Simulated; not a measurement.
# Cs2Pr2Zn2C6, r2SCAN +U: a self-consistent calculation at fixed positions

Program: an electronic-structure code (development build), plane waves with its own PAW datasets. The cell is a known structure type with other elements put in, then strained and with its atoms displaced. It was generated, and needn't be a real material.

## Input

Lengths are in Å, energies in eV and positions fractional. Keys for the starting density, mixing and convergence are left out.

```yaml
crystal:
  lattice:
    - [3.75037, 0.036622, -0.008932]
    - [1.80729, -6.94304, 0.046148]
    - [0.023733, 0.072541, -10.028646]
  atoms:
    - { symbol: Cs, position: [0.741651, 0.526687, 0.749495] }
    - { symbol: Cs, position: [0.241025, 0.483372, 0.260851] }
    - { symbol: Pr, position: [0.034759, 0.993746, 0.997846] }
    - { symbol: Pr, position: [0.022737, 0.996176, 0.512933] }
    - { symbol: Zn, position: [0.445445, 0.066588, 0.749873] }
    - { symbol: Zn, position: [0.558703, 0.91408, 0.253837] }
    - { symbol: C, position: [0.413783, 0.244406, 0.935617] }
    - { symbol: C, position: [0.639349, 0.739538, 0.433773] }
    - { symbol: C, position: [0.608923, 0.748137, 0.056324] }
    - { symbol: C, position: [0.394923, 0.240824, 0.557001] }
    - { symbol: C, position: [0.056451, 0.870767, 0.748678] }
    - { symbol: C, position: [0.929756, 0.10214, 0.243278] }
kpoints:
  mp_grid: { grid: [5, 3, 2], shift: [0.0, 0.0, 0.5] }
magnetization:
  spin_polarized: false
scf:
  occupations: { method: fermi_dirac }
hamiltonian:
  pseudopotentials: { kind: paw }
  xc: r2scan
  hubbard:
    projectors: all-electron-ortho-atomic
    sites: [{ species: C, l: p, u_eff: 3.02 }]
basis:
  ecutwfc: 500
```

## Result

- Free energy: -33397.1552 eV per cell, -2783.0963 eV per atom (its zero depends on the PAW datasets)
- Energy extrapolated to zero smearing: -33396.8535 eV per cell
- Valence electrons: 92
- k-points at the start of the run: 15
- Spin: not polarised

Electrons near each atom are the smooth valence density's integral over a sphere (radii in Å: Cs 1.40, Pr 1.40, Zn 1.40, C 1.06). The spheres may overlap, only waves up to 11 Å⁻¹ are summed, and the values aren't ionic charges.

| Atom | Electrons |
|---|---|
| Cs 1 | 6.72 |
| Cs 2 | 6.71 |
| Pr 3 | 10.42 |
| Pr 4 | 10.41 |
| Zn 5 | 11.39 |
| Zn 6 | 11.40 |
| C 7 | 3.26 |
| C 8 | 3.28 |
| C 9 | 3.27 |
| C 10 | 3.29 |
| C 11 | 3.39 |
| C 12 | 3.33 |

Eigenvalues of the Hubbard occupation matrices (for one spin):

- C 7 2p: 0.33 0.53 0.59
- C 8 2p: 0.28 0.59 0.62
- C 9 2p: 0.39 0.49 0.55
- C 10 2p: 0.36 0.52 0.56
- C 11 2p: 0.38 0.57 0.61
- C 12 2p: 0.36 0.58 0.60

Long-wave Fourier components of the smooth valence density, as its integral over the cell times exp(-iG·r), in electrons:

| h k l | d, Å | Re | Im |
|---|---|---|---|
| 0 0 1 | 10.028 | -0.67 | 1.13 |
| 0 1 0 | 6.960 | 32.5 | 2.77 |
| 0 1 -1 | 5.757 | -8.11 | -1.29 |
| 0 1 1 | 5.679 | 9.00 | 1.59 |
| 0 0 2 | 5.014 | -11.0 | 0.13 |
| 0 1 -2 | 4.096 | 3.76 | 0.40 |
| 0 1 2 | 4.041 | 2.87 | -3.03 |
| 1 0 0 | 3.639 | -6.88 | -1.30 |
| 1 1 0 | 3.603 | -7.54 | -2.06 |
| 0 2 0 | 3.480 | 21.0 | 0.86 |
| 1 0 1 | 3.429 | 2.94 | -0.42 |
| 1 0 -1 | 3.411 | -3.59 | -0.34 |
| 1 1 1 | 3.392 | 1.61 | 0.09 |
| 1 1 -1 | 3.390 | 0.22 | -1.34 |

This state isn't known to be the ground state.
